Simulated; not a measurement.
# K10, PBE: a self-consistent calculation at fixed positions

Program: an electronic-structure code (development build), plane waves with its own PAW datasets. The system is an isolated atom, molecule or cluster in a periodic box.

## Input

Lengths are in Å, energies in eV and positions fractional. Keys for the starting density, mixing and convergence are left out.

```yaml
crystal:
  lattice:
    - [19.888115, 0.0, 0.0]
    - [0.0, 19.888115, 0.0]
    - [0.0, 0.0, 19.888115]
  atoms:
    - { symbol: K, position: [0.5, 0.5, 0.5] }
    - { symbol: K, position: [0.5, 0.66099319, 0.602118672] }
    - { symbol: K, position: [0.5, 0.339006809, 0.394771115] }
    - { symbol: K, position: [0.639424156, 0.419503466, 0.602118672] }
    - { symbol: K, position: [0.360575844, 0.419503466, 0.602118672] }
    - { symbol: K, position: [0.360575844, 0.580496533, 0.394771115] }
    - { symbol: K, position: [0.639424156, 0.580496533, 0.394771115] }
    - { symbol: K, position: [0.360575844, 0.419503343, 0.292652443] }
    - { symbol: K, position: [0.778848312, 0.5, 0.5] }
    - { symbol: K, position: [0.5, 0.500000084, 0.710691872] }
kpoints:
  mp_grid: { grid: [1, 1, 1], shift: [0.0, 0.0, 0.0] }
magnetization:
  spin_polarized: false
scf:
  occupations: { method: fermi_dirac, width: 0.02 }
  lower_state_search: "off"
hamiltonian:
  pseudopotentials: { kind: paw }
  xc: pbe
basis:
  ecutwfc: 420
```

## Result

- Free energy: -15373.1270 eV per cell, -1537.3127 eV per atom (its zero depends on the PAW datasets)
- Energy extrapolated to zero smearing: -15373.1011 eV per cell
- Valence electrons: 90
- k-points at the start of the run: 1
- Spin: not polarised

Electrons near each atom are the smooth valence density's integral over a sphere (radii in Å: K 1.40). The spheres may overlap, only waves up to 11 Å⁻¹ are summed, and the values aren't ionic charges.

| Atom | Electrons |
|---|---|
| K 1 | 7.83 |
| K 2 | 7.80 |
| K 3 | 7.80 |
| K 4 | 7.81 |
| K 5 | 7.80 |
| K 6 | 7.80 |
| K 7 | 7.80 |
| K 8 | 7.81 |
| K 9 | 7.80 |
| K 10 | 7.81 |

Long-wave Fourier components of the smooth valence density, as its integral over the cell times exp(-iG·r), in electrons:

| h k l | d, Å | Re | Im |
|---|---|---|---|
| 0 0 1 | 19.888 | -64.3 | -0.35 |
| 0 1 0 | 19.888 | -74.5 | -4.28 |
| 1 0 0 | 19.888 | -62.0 | 1.92 |
| 0 1 1 | 14.063 | 50.1 | 0.36 |
| 0 1 -1 | 14.063 | 55.7 | 1.93 |
| 1 0 1 | 14.063 | 35.6 | -9.48 |
| 1 0 -1 | 14.063 | 48.7 | -4.01 |
| 1 1 0 | 14.063 | 46.1 | 0.00 |
| 1 -1 0 | 14.063 | 52.5 | -5.42 |
| 1 1 1 | 11.482 | -21.5 | 12.6 |
| 1 1 -1 | 11.482 | -42.3 | -0.31 |
| 1 -1 1 | 11.482 | -32.9 | 7.90 |
| 1 -1 -1 | 11.482 | -34.4 | 7.13 |
| 0 0 2 | 9.944 | 15.6 | 0.52 |

This state isn't known to be the ground state.
